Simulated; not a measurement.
# Si2Y2O8, a composed functional: a self-consistent calculation at fixed positions

Program: an electronic-structure code (development build), plane waves with its own PAW datasets. The cell is a known structure type with other elements put in, then strained and with its atoms displaced. It was generated, and needn't be a real material.

## Input

Lengths are in Å, energies in eV and positions fractional. Keys for the starting density, mixing and convergence are left out.

```yaml
crystal:
  lattice:
    - [-0.043581, 4.985717, -0.049101]
    - [5.087252, -0.043581, 0.091607]
    - [2.422946, 2.524072, -5.439441]
  atoms:
    - { symbol: Si, position: [0.973558, 0.02463, 0.020852] }
    - { symbol: Si, position: [0.737905, 0.245721, 0.496535] }
    - { symbol: "Y", position: [0.50483, 0.484609, 0.000639] }
    - { symbol: "Y", position: [0.260948, 0.749761, 0.48547] }
    - { symbol: O, position: [0.266433, 0.379011, 0.810176] }
    - { symbol: O, position: [0.110065, 0.142968, 0.342976] }
    - { symbol: O, position: [0.923443, 0.811662, 0.819022] }
    - { symbol: O, position: [0.554413, 0.484712, 0.35213] }
    - { symbol: O, position: [0.50731, 0.89633, 0.674805] }
    - { symbol: O, position: [0.651043, 0.103267, 0.176743] }
    - { symbol: O, position: [0.806925, 0.40447, 0.698643] }
    - { symbol: O, position: [0.161687, 0.733955, 0.163951] }
kpoints:
  mp_grid: { grid: [4, 4, 4], shift: [0.0, 0.0, 0.0] }
magnetization:
  spin_polarized: false
scf:
  occupations: { method: tetrahedron }
  lower_state_search: "off"
hamiltonian:
  pseudopotentials: { kind: paw }
  xc: { exchange: b88, correlation: vwn5 }
basis:
  ecutwfc: 420
```

## Result

- Free energy: -13740.2824 eV per cell, -1145.0235 eV per atom (its zero depends on the PAW datasets)
- Valence electrons: 78
- k-points at the start of the run: 36
- Spin: not polarised

Electrons near each atom are the smooth valence density's integral over a sphere (radii in Å: Si 1.40, Y 1.40, O 0.95). The spheres may overlap, only waves up to 11 Å⁻¹ are summed, and the values aren't ionic charges.

| Atom | Electrons |
|---|---|
| Si 1 | 4.20 |
| Si 2 | 4.44 |
| Y 3 | 9.21 |
| Y 4 | 9.15 |
| O 5 | 5.66 |
| O 6 | 5.71 |
| O 7 | 5.59 |
| O 8 | 5.79 |
| O 9 | 5.69 |
| O 10 | 5.87 |
| O 11 | 5.71 |
| O 12 | 5.67 |

Long-wave Fourier components of the smooth valence density, as its integral over the cell times exp(-iG·r), in electrons:

| h k l | d, Å | Re | Im |
|---|---|---|---|
| 0 0 1 | 5.457 | -0.99 | 0.42 |
| 0 1 0 | 4.673 | -5.86 | 3.41 |
| 1 0 1 | 4.567 | -4.79 | 5.45 |
| 0 1 1 | 4.547 | -6.48 | -6.68 |
| 1 0 0 | 4.502 | -6.76 | -4.37 |
| 1 -1 0 | 3.590 | -0.28 | -1.46 |
| 1 1 1 | 3.530 | 0.35 | 0.47 |
| 1 -1 1 | 3.054 | 7.51 | -0.71 |
| 0 1 -1 | 3.010 | -0.56 | 1.91 |
| 1 1 0 | 2.979 | 14.4 | 2.86 |
| 1 0 2 | 2.966 | 0.47 | -1.11 |
| 1 1 2 | 2.949 | 13.3 | -0.55 |
| 1 -1 -1 | 2.947 | 9.81 | -1.54 |
| 1 0 -1 | 2.912 | 3.15 | 1.35 |

This state isn't known to be the ground state.
